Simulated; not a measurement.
# O8In2P2, PBE: a self-consistent calculation at fixed positions

Program: an electronic-structure code (development build), plane waves with its own PAW datasets. The cell is a known structure type with other elements put in, at an estimated volume. It was generated, and needn't be a real material.

## Input

Lengths are in Å, energies in eV and positions fractional. Keys for the starting density, mixing and convergence are left out.

```yaml
crystal:
  lattice:
    - [3.604425, 3.591426, 0.0]
    - [3.604425, -3.591426, 0.0]
    - [0.0, 0.0, -7.095161]
  atoms:
    - { symbol: O, position: [0.228, 0.176, 0.813] }
    - { symbol: O, position: [0.772, 0.824, 0.313] }
    - { symbol: O, position: [0.176, 0.228, 0.187] }
    - { symbol: O, position: [0.824, 0.772, 0.687] }
    - { symbol: O, position: [0.612, 0.27, 0.031] }
    - { symbol: O, position: [0.388, 0.73, 0.531] }
    - { symbol: O, position: [0.27, 0.612, 0.969] }
    - { symbol: O, position: [0.73, 0.388, 0.469] }
    - { symbol: In, position: [0.186, 0.814, 0.75] }
    - { symbol: In, position: [0.814, 0.186, 0.25] }
    - { symbol: P, position: [0.316, 0.316, 0.0] }
    - { symbol: P, position: [0.684, 0.684, 0.5] }
kpoints:
  mp_grid: { grid: [4, 4, 3], shift: [0.0, 0.0, 0.0] }
magnetization:
  spin_polarized: false
scf:
  occupations: { method: tetrahedron }
  lower_state_search: "off"
hamiltonian:
  pseudopotentials: { kind: paw }
  xc: pbe
basis:
  ecutwfc: 420
```

## Result

- Free energy: -17248.1891 eV per cell, -1437.3491 eV per atom (its zero depends on the PAW datasets)
- Valence electrons: 84
- k-points at the start of the run: 14
- Spin: not polarised

Electrons near each atom are the smooth valence density's integral over a sphere (radii in Å: O 0.95, In 1.40, P 1.39). The spheres may overlap, only waves up to 11 Å⁻¹ are summed, and the values aren't ionic charges.

| Atom | Electrons |
|---|---|
| O 1 | 5.93 |
| O 2 | 5.93 |
| O 3 | 5.93 |
| O 4 | 5.93 |
| O 5 | 5.96 |
| O 6 | 5.96 |
| O 7 | 5.96 |
| O 8 | 5.96 |
| In 9 | 12.41 |
| In 10 | 12.41 |
| P 11 | 9.42 |
| P 12 | 9.42 |

Long-wave Fourier components of the smooth valence density, as the integral over the cell of the density times exp(-iG·r), in electrons:

| h k l | d, Å | Re | Im |
|---|---|---|---|
| 1 0 0 | 5.088 | 2.04 | 0.00 |
| 0 1 0 | 5.088 | 2.04 | 0.00 |
| 1 0 1 | 4.135 | 21.2 | -15.8 |
| 1 0 -1 | 4.135 | -21.2 | -15.8 |
| 0 1 1 | 4.135 | -21.2 | -15.8 |
| 0 1 -1 | 4.135 | 21.2 | -15.8 |
| 1 1 0 | 3.604 | 12.5 | 0.00 |
| 1 -1 0 | 3.591 | 0.16 | 0.00 |
| 0 0 2 | 3.548 | -8.50 | 0.00 |
| 1 1 1 | 3.213 | 0.00 | 10.8 |
| 1 1 -1 | 3.213 | 0.00 | 10.8 |
| 1 -1 1 | 3.204 | 13.8 | 0.00 |
| 1 -1 -1 | 3.204 | -13.8 | 0.00 |
| 0 1 2 | 2.910 | -17.9 | -0.21 |

This state isn't known to be the ground state.
